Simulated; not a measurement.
# Cu6S4K2, r2SCAN: a self-consistent calculation at fixed positions

Program: an electronic-structure code (development build), plane waves with its own PAW datasets. The cell is a slab in vacuum. It was generated, and needn't be a real material.

## Input

Lengths are in Å, energies in eV and positions fractional. Keys for the starting density, mixing and convergence are left out.

```yaml
crystal:
  lattice:
    - [3.929286, 0.0, 0.0]
    - [1.945706, 7.796594, 0.0]
    - [0.0, 0.0, 23.60474322]
  atoms:
    - { symbol: Cu, position: [0.725926, 0.447154, 0.60882924] }
    - { symbol: Cu, position: [0.859088, 0.111007, 0.55036393] }
    - { symbol: S, position: [0.600997, 0.616151, 0.51969851] }
    - { symbol: S, position: [0.962915, 0.978051, 0.63990288] }
    - { symbol: Cu, position: [0.074866, 0.712776, 0.60171069] }
    - { symbol: Cu, position: [0.562332, 0.891945, 0.55953869] }
    - { symbol: K, position: [0.779509, 0.360039, 0.41425699] }
    - { symbol: K, position: [0.000168, 0.887341, 0.43167491] }
    - { symbol: Cu, position: [0.266682, 0.428621, 0.52707835] }
    - { symbol: Cu, position: [0.361974, 0.168197, 0.61686748] }
    - { symbol: S, position: [0.461219, 0.062684, 0.36009712] }
    - { symbol: S, position: [0.463076, 0.122919, 0.50231394] }
kpoints:
  mp_grid: { grid: [5, 3, 1], shift: [0.5, 0.5, 0.0] }
magnetization:
  spin_polarized: false
scf:
  occupations: { method: fermi_dirac, width: 0.0635 }
  lower_state_search: "off"
hamiltonian:
  pseudopotentials: { kind: paw }
  xc: r2scan
efield:
  axis: 3
  dipole_correction: true
basis:
  ecutwfc: 500
```

## Result

- Free energy: -46495.1844 eV per cell, -3874.5987 eV per atom (its zero depends on the PAW datasets)
- Energy extrapolated to zero smearing: -46495.1280 eV per cell
- Valence electrons: 156
- k-points at the start of the run: 8
- Spin: not polarised

Electrons near each atom are the smooth valence density's integral over a sphere (radii in Å: Cu 1.40, S 1.32, K 1.40). The spheres may overlap, only waves up to 11 Å⁻¹ are summed, and the values aren't ionic charges.

| Atom | Electrons |
|---|---|
| Cu 1 | 18.12 |
| Cu 2 | 19.17 |
| S 3 | 5.35 |
| S 4 | 5.32 |
| Cu 5 | 18.32 |
| Cu 6 | 18.70 |
| K 7 | 7.84 |
| K 8 | 7.89 |
| Cu 9 | 18.46 |
| Cu 10 | 18.33 |
| S 11 | 5.07 |
| S 12 | 5.78 |

Long-wave Fourier components of the smooth valence density, as the integral over the cell of the density times exp(-iG·r), in electrons:

| h k l | d, Å | Re | Im |
|---|---|---|---|
| 0 0 1 | 23.605 | -133 | 44.4 |
| 0 0 2 | 11.802 | 75.8 | -72.0 |
| 0 0 3 | 7.868 | -11.8 | 74.3 |
| 0 1 0 | 7.797 | 10.7 | -14.7 |
| 0 1 1 | 7.403 | -6.91 | 11.0 |
| 0 1 -1 | 7.403 | -8.85 | 13.0 |
| 0 1 2 | 6.505 | 0.48 | -5.09 |
| 0 1 -2 | 6.505 | 3.26 | -6.15 |
| 0 0 4 | 5.901 | -32.7 | -54.7 |
| 0 1 3 | 5.538 | 3.53 | 2.22 |
| 0 1 -3 | 5.538 | 1.55 | -1.81 |
| 0 0 5 | 4.721 | 46.2 | 25.9 |
| 0 1 4 | 4.705 | -3.41 | -5.57 |
| 0 1 -4 | 4.705 | -3.05 | 6.59 |

This state isn't known to be the ground state.
